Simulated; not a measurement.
# Cu2Sm2Sn2, a composed functional: a self-consistent calculation at fixed positions

Program: an electronic-structure code (development build), plane waves with its own PAW datasets. The cell is a crystal's, with a point defect. It was generated, and needn't be a real material.

## Input

Lengths are in Å, energies in eV and positions fractional. Keys for the starting density, mixing and convergence are left out.

```yaml
crystal:
  lattice:
    - [2.233435, 3.765219, -0.026204]
    - [-2.237065, 3.767314, -0.025867]
    - [-0.000563, -0.050222, 7.318747]
  atoms:
    - { symbol: Cu, position: [0.329294, 0.328909, 0.706743] }
    - { symbol: Cu, position: [0.682098, 0.651097, 0.214327] }
    - { symbol: Sm, position: [0.009552, 0.975483, 0.999987] }
    - { symbol: Sn, position: [0.982935, 0.002148, 0.500885] }
    - { symbol: Sm, position: [0.33238, 0.333387, 0.271287] }
    - { symbol: Sn, position: [0.663298, 0.653754, 0.769063] }
kpoints:
  mp_grid: { grid: [5, 5, 3], shift: [0.0, 0.5, 0.5] }
magnetization:
  spin_polarized: false
scf:
  occupations: { method: gaussian, width: 0.1388 }
  lower_state_search: standard
hamiltonian:
  pseudopotentials: { kind: paw }
  xc: { exchange: r2scan, correlation: pbesol }
basis:
  ecutwfc: 500
```

## Result

- Free energy: -41895.4365 eV per cell, -6982.5728 eV per atom (its zero depends on the PAW datasets)
- Energy extrapolated to zero smearing: -41895.4167 eV per cell
- Valence electrons: 98
- k-points at the start of the run: 38
- Spin: not polarised

Electrons near each atom are the smooth valence density's integral over a sphere (radii in Å: Cu 1.40, Sm 1.40, Sn 1.40). The spheres may overlap, only waves up to 11 Å⁻¹ are summed, and the values aren't ionic charges.

| Atom | Electrons |
|---|---|
| Cu 1 | 18.67 |
| Cu 2 | 18.83 |
| Sm 3 | 13.87 |
| Sn 4 | 12.31 |
| Sm 5 | 14.11 |
| Sn 6 | 12.47 |

Long-wave Fourier components of the smooth valence density, as the integral over the cell of the density times exp(-iG·r), in electrons:

| h k l | d, Å | Re | Im |
|---|---|---|---|
| 0 0 1 | 7.318 | 0.34 | -1.68 |
| 0 1 0 | 3.846 | -7.58 | -0.71 |
| 1 0 0 | 3.843 | -4.31 | 0.05 |
| 1 1 0 | 3.766 | -5.86 | 1.68 |
| 0 0 2 | 3.659 | -27.1 | -9.93 |
| 0 1 -1 | 3.414 | -9.00 | 8.69 |
| 1 0 -1 | 3.412 | -9.34 | 8.04 |
| 0 1 1 | 3.395 | 10.1 | 11.5 |
| 1 0 1 | 3.392 | 12.0 | 6.52 |
| 1 1 -1 | 3.368 | 10.4 | -9.06 |
| 1 1 1 | 3.330 | -7.70 | -7.84 |
| 0 1 -2 | 2.660 | 36.4 | -2.83 |
| 1 0 -2 | 2.659 | 33.4 | -4.11 |
| 1 1 -2 | 2.643 | 33.3 | -2.71 |

This state isn't known to be the ground state. Spin polarisation was switched off, and a magnetic state may lie much lower.
